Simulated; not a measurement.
# O4Bi2CdEr, r2SCAN +U: a self-consistent calculation at fixed positions

Program: an electronic-structure code (development build), plane waves with its own PAW datasets. The cell is a known structure type with other elements put in, then strained and with its atoms displaced. It was generated, and needn't be a real material.

## Input

Lengths are in Å, energies in eV and positions fractional. Keys for the starting density, mixing and convergence are left out.

```yaml
crystal:
  lattice:
    - [3.71118, -0.010002, -0.001122]
    - [-0.010002, 3.708205, 0.001049]
    - [-0.002756, 0.002576, 9.069019]
  atoms:
    - { symbol: O, position: [0.000365, 0.493794, 0.142776] }
    - { symbol: O, position: [0.501412, 0.995571, 0.141755] }
    - { symbol: O, position: [0.98335, 0.515549, 0.860318] }
    - { symbol: O, position: [0.501288, 0.003013, 0.860631] }
    - { symbol: Bi, position: [0.499487, 0.499528, 0.256289] }
    - { symbol: Bi, position: [0.501532, 0.502247, 0.739018] }
    - { symbol: Cd, position: [0.992858, 0.00265, 0.501326] }
    - { symbol: Er, position: [0.988626, 0.99738, 0.001666] }
kpoints:
  mp_grid: { grid: [5, 5, 2], shift: [0.0, 0.5, 0.5] }
magnetization:
  spin_polarized: false
scf:
  occupations: { method: fermi_dirac }
hamiltonian:
  pseudopotentials: { kind: paw }
  xc: r2scan
  hubbard: { projectors: atomic, sites: [{ species: Er, l: f, u_eff: 7.05 }] }
basis:
  ecutwfc: 500
```

## Result

- Free energy: -47460.7565 eV per cell, -5932.5946 eV per atom (its zero depends on the PAW datasets)
- Energy extrapolated to zero smearing: -47460.7005 eV per cell
- Valence electrons: 96
- k-points at the start of the run: 25
- Spin: not polarised

Electrons near each atom are the smooth valence density's integral over a sphere (radii in Å: O 0.95, Bi 1.40, Cd 1.40, Er 1.40). The spheres may overlap, only waves up to 11 Å⁻¹ are summed, and the values aren't ionic charges.

| Atom | Electrons |
|---|---|
| O 1 | 5.85 |
| O 2 | 5.85 |
| O 3 | 5.82 |
| O 4 | 5.82 |
| Bi 5 | 13.01 |
| Bi 6 | 12.94 |
| Cd 7 | 18.71 |
| Er 8 | 20.42 |

Eigenvalues of the Hubbard occupation matrices (for one spin):

- Er 8 4f: 0.01 0.73 1.00 1.00 1.00 1.00 1.00

Long-wave Fourier components of the smooth valence density, as its integral over the cell times exp(-iG·r), in electrons:

| h k l | d, Å | Re | Im |
|---|---|---|---|
| 0 0 1 | 9.069 | 15.1 | -0.20 |
| 0 0 2 | 4.535 | 8.63 | -1.19 |
| 1 0 0 | 3.711 | 12.6 | 2.51 |
| 0 1 0 | 3.708 | 12.8 | 0.46 |
| 1 0 -1 | 3.435 | 2.81 | 0.90 |
| 1 0 1 | 3.434 | 1.82 | 0.78 |
| 0 1 1 | 3.433 | 1.94 | 0.71 |
| 0 1 -1 | 3.432 | 2.91 | 0.70 |
| 0 0 3 | 3.023 | -12.3 | 0.42 |
| 1 0 -2 | 2.873 | 42.5 | 1.57 |
| 0 1 2 | 2.871 | 41.9 | -0.20 |
| 1 0 2 | 2.871 | 41.6 | 1.37 |
| 0 1 -2 | 2.870 | 42.6 | -0.04 |
| 1 -1 0 | 2.630 | 22.4 | 0.96 |

This state isn't known to be the ground state.
